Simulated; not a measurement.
# Ge4Yb2Fe8, LDA +U: a self-consistent calculation at fixed positions

Program: an electronic-structure code (development build), plane waves with its own PAW datasets. The cell is strained, with displaced atoms. It was generated, and needn't be a real material.

## Input

Lengths are in Å, energies in eV and positions fractional. Keys for the starting density, mixing and convergence are left out.

```yaml
crystal:
  lattice:
    - [7.476361, -0.02308, -0.001141]
    - [-0.02308, 7.475872, 0.03554]
    - [-0.000612, 0.019061, 4.004059]
  atoms:
    - { symbol: Ge, position: [0.207151, 0.791306, 0.97902] }
    - { symbol: Ge, position: [0.715302, 0.726192, 0.470724] }
    - { symbol: Ge, position: [0.778699, 0.227649, 0.98735] }
    - { symbol: Ge, position: [0.283614, 0.280671, 0.530093] }
    - { symbol: Yb, position: [0.997237, 0.992491, 0.488527] }
    - { symbol: Yb, position: [0.501597, 0.496871, 0.020983] }
    - { symbol: Fe, position: [0.094502, 0.342937, 0.005274] }
    - { symbol: Fe, position: [0.130566, 0.58646, 0.508548] }
    - { symbol: Fe, position: [0.894932, 0.639102, 0.016085] }
    - { symbol: Fe, position: [0.845026, 0.409413, 0.499795] }
    - { symbol: Fe, position: [0.595866, 0.1409, 0.505106] }
    - { symbol: Fe, position: [0.642433, 0.901207, 0.992594] }
    - { symbol: Fe, position: [0.398607, 0.864805, 0.487713] }
    - { symbol: Fe, position: [0.367043, 0.089459, 0.992734] }
kpoints:
  mp_grid: { grid: [3, 3, 5], shift: [0.5, 0.5, 0.5] }
magnetization:
  spin_polarized: false
scf:
  occupations: { method: fermi_dirac, width: 0.0997 }
hamiltonian:
  pseudopotentials: { kind: paw }
  xc: lda
  hubbard:
    projectors: all-electron-ortho-atomic
    sites: [{ species: Yb, l: f, u_eff: 5.11 }]
basis:
  ecutwfc: 420
```

## Result

- Free energy: -79342.5527 eV per cell, -5667.3252 eV per atom (its zero depends on the PAW datasets)
- Energy extrapolated to zero smearing: -79342.1030 eV per cell
- Valence electrons: 232
- k-points at the start of the run: 23
- Spin: not polarised

Electrons near each atom are the smooth valence density's integral over a sphere (radii in Å: Ge 1.40, Yb 1.40, Fe 1.40). The spheres may overlap, only waves up to 11 Å⁻¹ are summed, and the values aren't ionic charges.

| Atom | Electrons |
|---|---|
| Ge 1 | 13.14 |
| Ge 2 | 13.27 |
| Ge 3 | 13.23 |
| Ge 4 | 13.18 |
| Yb 5 | 22.15 |
| Yb 6 | 22.15 |
| Fe 7 | 15.62 |
| Fe 8 | 15.62 |
| Fe 9 | 15.70 |
| Fe 10 | 15.72 |
| Fe 11 | 15.73 |
| Fe 12 | 15.72 |
| Fe 13 | 15.69 |
| Fe 14 | 15.74 |

Eigenvalues of the Hubbard occupation matrices (for one spin):

- Yb 5 4f: 0.98 0.99 0.99 0.99 0.99 0.99 1.00
- Yb 6 4f: 0.98 0.99 0.99 0.99 0.99 0.99 1.00

Long-wave Fourier components of the smooth valence density, as its integral over the cell times exp(-iG·r), in electrons:

| h k l | d, Å | Re | Im |
|---|---|---|---|
| 1 0 0 | 7.476 | -0.67 | 3.26 |
| 0 1 0 | 7.476 | 1.64 | -0.56 |
| 1 -1 0 | 5.303 | -14.0 | -5.43 |
| 1 1 0 | 5.270 | -16.7 | -1.14 |
| 0 0 1 | 4.004 | 0.11 | -1.92 |
| 2 0 0 | 3.738 | 4.45 | -1.42 |
| 0 2 0 | 3.738 | 6.20 | 5.94 |
| 0 1 1 | 3.544 | -12.6 | 1.24 |
| 1 0 -1 | 3.530 | -22.6 | -0.02 |
| 1 0 1 | 3.529 | -13.4 | 0.78 |
| 0 1 -1 | 3.516 | -21.8 | -3.77 |
| 2 -1 0 | 3.352 | -5.25 | 0.20 |
| 1 -2 0 | 3.352 | -9.55 | -1.40 |
| 2 1 0 | 3.335 | 8.30 | 0.91 |

This state isn't known to be the ground state.
